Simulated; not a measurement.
# Cu2Si2Gd, PBE: a self-consistent calculation at fixed positions

Program: an electronic-structure code (development build), plane waves with its own PAW datasets. The cell matches entry 1537732 of the Crystallography Open Database, at 0.989 times its volume per atom.

## Input

Lengths are in Å, energies in eV and positions fractional. Keys for the starting density, mixing and convergence are left out.

```yaml
crystal:
  lattice:
    - [0.0, 3.907709, 0.0]
    - [3.907709, 0.0, 0.0]
    - [1.953855, 1.953855, -4.978294]
  atoms:
    - { symbol: Cu, position: [0.75, 0.25, 0.5] }
    - { symbol: Cu, position: [0.25, 0.75, 0.5] }
    - { symbol: Si, position: [0.368, 0.368, 0.264] }
    - { symbol: Si, position: [0.632, 0.632, 0.736] }
    - { symbol: Gd, position: [0.0, 0.0, 0.0] }
kpoints:
  mp_grid: { grid: [5, 5, 4], shift: [0.5, 0.5, 0.0] }
magnetization:
  spin_polarized: false
scf:
  occupations: { method: fermi_dirac }
  lower_state_search: "off"
hamiltonian:
  pseudopotentials: { kind: paw }
  xc: pbe
basis:
  ecutwfc: 420
```

## Result

- Free energy: -23849.6349 eV per cell, -4769.9270 eV per atom (its zero depends on the PAW datasets)
- Energy extrapolated to zero smearing: -23849.2214 eV per cell
- Valence electrons: 64
- k-points at the start of the run: 33
- Spin: not polarised

Electrons near each atom are the smooth valence density's integral over a sphere (radii in Å: Cu 1.40, Si 1.40, Gd 1.40). The spheres may overlap, only waves up to 11 Å⁻¹ are summed, and the values aren't ionic charges.

| Atom | Electrons |
|---|---|
| Cu 1 | 19.11 |
| Cu 2 | 19.11 |
| Si 3 | 3.72 |
| Si 4 | 3.72 |
| Gd 5 | 15.93 |

Long-wave Fourier components of the smooth valence density, as its integral over the cell times exp(-iG·r), in electrons:

| h k l | d, Å | Re | Im |
|---|---|---|---|
| 0 0 1 | 4.978 | -20.2 | 0.00 |
| 0 1 0 | 3.638 | 9.88 | 0.00 |
| 0 1 1 | 3.638 | 9.88 | 0.00 |
| 1 0 0 | 3.638 | 9.88 | 0.00 |
| 1 0 1 | 3.638 | 9.88 | 0.00 |
| 1 1 1 | 2.763 | -16.6 | 0.00 |
| 1 -1 0 | 2.763 | -16.6 | 0.00 |
| 0 1 2 | 2.530 | 9.85 | 0.00 |
| 0 1 -1 | 2.530 | 9.85 | 0.00 |
| 1 0 2 | 2.530 | 9.85 | 0.00 |
| 1 0 -1 | 2.530 | 9.85 | 0.00 |
| 0 0 2 | 2.489 | 34.0 | 0.00 |
| 1 1 2 | 2.416 | 34.2 | 0.00 |
| 1 -1 1 | 2.416 | 34.2 | 0.00 |

This state isn't known to be the ground state.
